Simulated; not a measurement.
# Zn2Cs4Se4, a composed functional: a self-consistent calculation at fixed positions

Program: an electronic-structure code (development build), plane waves with its own PAW datasets. The cell is a known structure type with other elements put in, at an estimated volume. It was generated, and needn't be a real material.

## Input

Lengths are in Å, energies in eV and positions fractional. Keys for the starting density, mixing and convergence are left out.

```yaml
crystal:
  lattice:
    - [7.952542, 0.0, 0.0]
    - [0.0, 10.036939, 0.0]
    - [0.0, 0.0, 4.577455]
  atoms:
    - { symbol: Zn, position: [0.5, 0.5, 0.0] }
    - { symbol: Zn, position: [0.0, 0.0, 0.0] }
    - { symbol: Cs, position: [0.39222, 0.83311, 0.5] }
    - { symbol: Cs, position: [0.60778, 0.16689, 0.5] }
    - { symbol: Cs, position: [0.89222, 0.66689, 0.5] }
    - { symbol: Cs, position: [0.10778, 0.33311, 0.5] }
    - { symbol: Se, position: [0.23025, 0.59445, 0.0] }
    - { symbol: Se, position: [0.76975, 0.40555, 0.0] }
    - { symbol: Se, position: [0.73025, 0.90555, 0.0] }
    - { symbol: Se, position: [0.26975, 0.09445, 0.0] }
kpoints:
  mp_grid: { grid: [2, 1, 3], shift: [0, 0, 0] }
magnetization:
  spin_polarized: false
scf:
  occupations: { method: methfessel_paxton, width: 0.1043 }
hamiltonian:
  pseudopotentials: { kind: paw }
  xc:
    exchange: pbe
    correlation: pbe
    exx: { coeff: 0.247, omega: 0.202 }
basis:
  ecutwfc: 420
```

## Result

The hybrid ran on the mesh above. Its free energy and density were then corrected to a 3×2×4 mesh, by adding the change that a PBE run showed between the two meshes.

- Free energy: -51232.4831 eV per cell, -5123.2483 eV per atom (its zero depends on the PAW datasets)
- Valence electrons: 124
- k-points at the start of the run: 4
- Spin: not polarised

Electrons near each atom are the smooth valence density's integral over a sphere (radii in Å: Zn 1.40, Cs 1.40, Se 1.40). The spheres may overlap, only waves up to 11 Å⁻¹ are summed, and the values aren't ionic charges.

| Atom | Electrons |
|---|---|
| Zn 1 | 11.15 |
| Zn 2 | 11.15 |
| Cs 3 | 6.71 |
| Cs 4 | 6.71 |
| Cs 5 | 6.71 |
| Cs 6 | 6.71 |
| Se 7 | 15.01 |
| Se 8 | 15.01 |
| Se 9 | 15.01 |
| Se 10 | 15.01 |

Long-wave Fourier components of the smooth valence density, as its integral over the cell times exp(-iG·r), in electrons:

| h k l | d, Å | Re | Im |
|---|---|---|---|
| 1 1 0 | 6.233 | 4.98 | 0.00 |
| 1 -1 0 | 6.233 | 4.98 | 0.00 |
| 0 2 0 | 5.019 | 29.8 | 0.00 |
| 0 0 1 | 4.577 | 52.6 | 0.00 |
| 1 2 0 | 4.244 | -37.8 | 0.00 |
| 1 -2 0 | 4.244 | 37.8 | 0.00 |
| 2 0 0 | 3.976 | -27.1 | 0.00 |
| 2 1 0 | 3.697 | -8.00 | 0.00 |
| 2 -1 0 | 3.697 | 8.00 | 0.00 |
| 1 1 1 | 3.689 | 20.1 | 0.00 |
| 1 1 -1 | 3.689 | 20.1 | 0.00 |
| 1 -1 1 | 3.689 | 20.1 | 0.00 |
| 1 -1 -1 | 3.689 | 20.1 | 0.00 |
| 0 2 1 | 3.382 | 42.9 | 0.00 |

This state isn't known to be the ground state.
